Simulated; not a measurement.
# Sr2RuO4, r2SCAN0: a self-consistent calculation at fixed positions

Program: an electronic-structure code (development build), plane waves with its own PAW datasets. The cell is strained, with displaced atoms. It was generated, and needn't be a real material.

## Input

Lengths are in Å, energies in eV and positions fractional. Keys for the starting density, mixing and convergence are left out.

```yaml
crystal:
  lattice:
    - [-0.010469, 3.733211, -0.014352]
    - [3.784655, -0.010469, -0.017037]
    - [1.915045, 1.884918, -6.098018]
  atoms:
    - { symbol: Sr, position: [0.388268, 0.311788, 0.291725] }
    - { symbol: Sr, position: [0.622499, 0.594224, 0.720514] }
    - { symbol: Ru, position: [0.979503, 0.955887, 0.013808] }
    - { symbol: O, position: [0.4446, 0.998986, 0.024221] }
    - { symbol: O, position: [0.977722, 0.503894, 0.998678] }
    - { symbol: O, position: [0.122999, 0.178708, 0.673504] }
    - { symbol: O, position: [0.831558, 0.844075, 0.329454] }
kpoints:
  mp_grid: { grid: [4, 3, 2], shift: [0, 0, 0] }
magnetization:
  spin_polarized: false
scf:
  occupations: { method: methfessel_paxton, width: 0.0229 }
hamiltonian:
  pseudopotentials: { kind: paw }
  xc: r2scan0
basis:
  ecutwfc: 500
```

## Result

The hybrid ran on the mesh above. Its free energy and density were then corrected to a 5×5×3 mesh, by adding the change that an r2SCAN run showed between the two meshes.

- Free energy: -15275.2518 eV per cell, -2182.1788 eV per atom (its zero depends on the PAW datasets)
- Valence electrons: 60
- k-points at the start of the run: 14
- Spin: not polarised

Electrons near each atom are the smooth valence density's integral over a sphere (radii in Å: Sr 1.40, Ru 1.40, O 0.95). The spheres may overlap, only waves up to 11 Å⁻¹ are summed, and the values aren't ionic charges.

| Atom | Electrons |
|---|---|
| Sr 1 | 8.24 |
| Sr 2 | 8.18 |
| Ru 3 | 16.67 |
| O 4 | 5.97 |
| O 5 | 5.96 |
| O 6 | 5.74 |
| O 7 | 5.80 |

Long-wave Fourier components of the smooth valence density, as the integral over the cell of the density times exp(-iG·r), in electrons:

| h k l | d, Å | Re | Im |
|---|---|---|---|
| 0 0 1 | 6.082 | 16.0 | -1.80 |
| 0 1 1 | 3.623 | 9.32 | -0.80 |
| 0 1 0 | 3.604 | 8.66 | 0.66 |
| 1 0 1 | 3.577 | 9.50 | 1.24 |
| 1 0 0 | 3.561 | 8.69 | 1.52 |
| 0 0 2 | 3.041 | 4.50 | -2.18 |
| 0 1 2 | 2.779 | 7.38 | 2.14 |
| 1 0 2 | 2.757 | 8.20 | -1.86 |
| 0 1 -1 | 2.754 | 6.53 | 6.91 |
| 1 0 -1 | 2.736 | 7.16 | -0.92 |
| 1 -1 0 | 2.665 | 16.0 | -4.12 |
| 1 1 1 | 2.650 | 15.8 | 3.56 |
| 1 -1 -1 | 2.442 | -2.74 | -3.39 |
| 1 -1 1 | 2.440 | -7.03 | -3.23 |

This state isn't known to be the ground state.
